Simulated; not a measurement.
# AlHg2, PBE: a self-consistent calculation at fixed positions

Program: an electronic-structure code (development build), plane waves with its own PAW datasets. The cell is a known structure type with other elements put in, then strained and with its atoms displaced. It was generated, and needn't be a real material.

## Input

Lengths are in Å, energies in eV and positions fractional. Keys for the starting density, mixing and convergence are left out.

```yaml
crystal:
  lattice:
    - [-0.003694, 3.83415, -0.005104]
    - [3.803871, -0.003694, 0.013863]
    - [1.884198, 1.921079, -4.346722]
  atoms:
    - { symbol: Al, position: [0.93358, 0.999106, 0.009494] }
    - { symbol: Hg, position: [0.279885, 0.347481, 0.298048] }
    - { symbol: Hg, position: [0.620761, 0.672318, 0.625747] }
kpoints:
  mp_grid: { grid: [5, 5, 4], shift: [0.5, 0.0, 0.5] }
magnetization:
  spin_polarized: false
scf:
  occupations: { method: gaussian, width: 0.2927 }
  lower_state_search: "off"
hamiltonian:
  pseudopotentials: { kind: paw }
  xc: pbe
basis:
  ecutwfc: 420
```

## Result

- Free energy: -28163.7592 eV per cell, -9387.9197 eV per atom (its zero depends on the PAW datasets)
- Energy extrapolated to zero smearing: -28163.7410 eV per cell
- Valence electrons: 43
- k-points at the start of the run: 50
- Spin: not polarised

Electrons near each atom are the smooth valence density's integral over a sphere (radii in Å: Al 1.40, Hg 1.40). The spheres may overlap, only waves up to 11 Å⁻¹ are summed, and the values aren't ionic charges.

| Atom | Electrons |
|---|---|
| Al 1 | 1.84 |
| Hg 2 | 18.64 |
| Hg 3 | 18.64 |

Long-wave Fourier components of the smooth valence density, as its integral over the cell times exp(-iG·r), in electrons:

| h k l | d, Å | Re | Im |
|---|---|---|---|
| 0 0 1 | 4.351 | -14.5 | -3.93 |
| 1 0 1 | 3.512 | -11.3 | -7.15 |
| 1 0 0 | 3.505 | -12.0 | -3.79 |
| 0 1 0 | 3.495 | -13.8 | 0.92 |
| 0 1 1 | 3.476 | -11.9 | -2.32 |
| 1 -1 0 | 2.703 | 21.3 | 8.38 |
| 1 1 1 | 2.698 | 20.2 | 10.7 |
| 1 0 2 | 2.316 | 13.4 | 13.5 |
| 0 1 -1 | 2.315 | 18.2 | -5.67 |
| 1 0 -1 | 2.310 | 18.9 | 1.35 |
| 1 -1 1 | 2.303 | -7.30 | -5.16 |
| 0 1 2 | 2.299 | 17.2 | 7.64 |
| 1 1 0 | 2.296 | -9.11 | -2.31 |
| 1 1 2 | 2.289 | -7.48 | -6.69 |

This state isn't known to be the ground state.
